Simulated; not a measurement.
# S2GeNi2, a composed functional: a self-consistent calculation at fixed positions

Program: an electronic-structure code (development build), plane waves with its own PAW datasets. The cell is a known structure type with other elements put in, then strained and with its atoms displaced. It was generated, and needn't be a real material.

## Input

Lengths are in Å, energies in eV and positions fractional. Keys for the starting density, mixing and convergence are left out.

```yaml
crystal:
  lattice:
    - [0.012662, 3.485116, -0.019383]
    - [3.496405, 0.012662, 0.029328]
    - [1.703748, 1.782453, -6.023207]
  atoms:
    - { symbol: S, position: [0.323951, 0.32316, 0.341624] }
    - { symbol: S, position: [0.599129, 0.70596, 0.708796] }
    - { symbol: Ge, position: [0.002617, 0.030395, 0.99744] }
    - { symbol: Ni, position: [0.750189, 0.244701, 0.47391], spin: 2.0 }
    - { symbol: Ni, position: [0.26663, 0.788477, 0.501343], spin: 2.0 }
kpoints:
  mp_grid: { grid: [3, 3, 2], shift: [0, 0, 0] }
magnetization:
  spin_polarized: true
scf:
  occupations: { method: fermi_dirac, width: 0.0155 }
hamiltonian:
  pseudopotentials: { kind: paw }
  xc:
    exchange: pbe
    correlation: pbe
    exx: [{ coeff: 0.226, omega: 0.59 }, { coeff: 0.072 }]
basis:
  ecutwfc: 420
```

## Result

The hybrid ran on the mesh above. Its free energy and density were then corrected to a 5×5×3 mesh, by adding the change that a PBE run showed between the two meshes.

- Free energy: -17774.1090 eV per cell, -3554.8218 eV per atom (its zero depends on the PAW datasets)
- Valence electrons: 62
- k-points at the start of the run: 10
- Spin: collinear, with every site's spin moment under 0.01 μB

Electrons near each atom are the smooth valence density's integral over a sphere (radii in Å: S 1.32, Ge 1.40, Ni 1.38). The spheres may overlap, only waves up to 11 Å⁻¹ are summed, and the values aren't ionic charges.

| Atom | Electrons |
|---|---|
| S 1 | 6.75 |
| S 2 | 5.85 |
| Ge 3 | 12.33 |
| Ni 4 | 19.26 |
| Ni 5 | 19.21 |

Long-wave Fourier components of the smooth valence density, as its integral over the cell times exp(-iG·r), in electrons:

| h k l | d, Å | Re | Im |
|---|---|---|---|
| 0 0 1 | 6.027 | -24.6 | -1.77 |
| 0 1 0 | 3.373 | 11.6 | -2.14 |
| 1 0 1 | 3.358 | 11.4 | -0.13 |
| 0 1 1 | 3.343 | -0.71 | -0.51 |
| 1 0 0 | 3.338 | 4.67 | -1.03 |
| 0 0 2 | 3.014 | 32.9 | 5.62 |
| 0 1 -1 | 2.660 | 11.4 | -1.30 |
| 1 0 2 | 2.647 | 7.22 | -0.76 |
| 1 0 -1 | 2.618 | 11.4 | 1.31 |
| 0 1 2 | 2.616 | 19.8 | -2.44 |
| 1 1 1 | 2.477 | -11.8 | 0.27 |
| 1 -1 0 | 2.459 | -13.0 | 1.27 |
| 1 1 0 | 2.295 | 29.3 | -5.47 |
| 1 -1 1 | 2.293 | 29.3 | 4.17 |

This state isn't known to be the ground state.
